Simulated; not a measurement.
# Si4Ni4, LDA: a self-consistent calculation at fixed positions

Program: an electronic-structure code (development build), plane waves with its own PAW datasets. The cell is a known structure type with other elements put in, at an estimated volume. It was generated, and needn't be a real material.

## Input

Lengths are in Å, energies in eV and positions fractional. Keys for the starting density, mixing and convergence are left out.

```yaml
crystal:
  lattice:
    - [4.624144, 0.0, 0.0]
    - [0.0, 4.624144, 0.0]
    - [0.0, 0.0, 4.624144]
  atoms:
    - { symbol: Si, position: [0.84, 0.84, 0.84] }
    - { symbol: Si, position: [0.66, 0.16, 0.34] }
    - { symbol: Si, position: [0.34, 0.66, 0.16] }
    - { symbol: Si, position: [0.16, 0.34, 0.66] }
    - { symbol: Ni, position: [0.14, 0.14, 0.14] }
    - { symbol: Ni, position: [0.36, 0.86, 0.64] }
    - { symbol: Ni, position: [0.64, 0.36, 0.86] }
    - { symbol: Ni, position: [0.86, 0.64, 0.36] }
kpoints:
  mp_grid: { grid: [4, 4, 4], shift: [0.0, 0.0, 0.0] }
magnetization:
  spin_polarized: false
scf:
  occupations: { method: fermi_dirac }
  lower_state_search: "off"
hamiltonian:
  pseudopotentials: { kind: paw }
  xc: lda
basis:
  ecutwfc: 420
```

## Result

- Free energy: -25531.3301 eV per cell, -3191.4163 eV per atom (its zero depends on the PAW datasets)
- Energy extrapolated to zero smearing: -25531.2713 eV per cell
- Valence electrons: 88
- k-points at the start of the run: 11
- Spin: not polarised

Electrons near each atom are the smooth valence density's integral over a sphere (radii in Å: Si 1.40, Ni 1.38). The spheres may overlap, only waves up to 11 Å⁻¹ are summed, and the values aren't ionic charges.

| Atom | Electrons |
|---|---|
| Si 1 | 3.56 |
| Si 2 | 3.56 |
| Si 3 | 3.56 |
| Si 4 | 3.56 |
| Ni 5 | 17.93 |
| Ni 6 | 17.93 |
| Ni 7 | 17.93 |
| Ni 8 | 17.93 |

Long-wave Fourier components of the smooth valence density, as its integral over the cell times exp(-iG·r), in electrons:

| h k l | d, Å | Re | Im |
|---|---|---|---|
| 0 1 1 | 3.270 | 0.00 | -25.5 |
| 0 1 -1 | 3.270 | 0.00 | -25.5 |
| 1 0 1 | 3.270 | 0.00 | -25.5 |
| 1 0 -1 | 3.270 | 0.00 | 25.5 |
| 1 1 0 | 3.270 | 0.00 | -25.5 |
| 1 -1 0 | 3.270 | 0.00 | -25.5 |
| 1 1 1 | 2.670 | 13.7 | 21.8 |
| 1 1 -1 | 2.670 | 13.7 | -21.8 |
| 1 -1 1 | 2.670 | 13.7 | -21.8 |
| 1 -1 -1 | 2.670 | 13.7 | 21.8 |
| 0 0 2 | 2.312 | -9.29 | 0.00 |
| 0 2 0 | 2.312 | -9.29 | 0.00 |
| 2 0 0 | 2.312 | -9.29 | 0.00 |
| 0 1 2 | 2.068 | 0.00 | -26.7 |

This state isn't known to be the ground state.
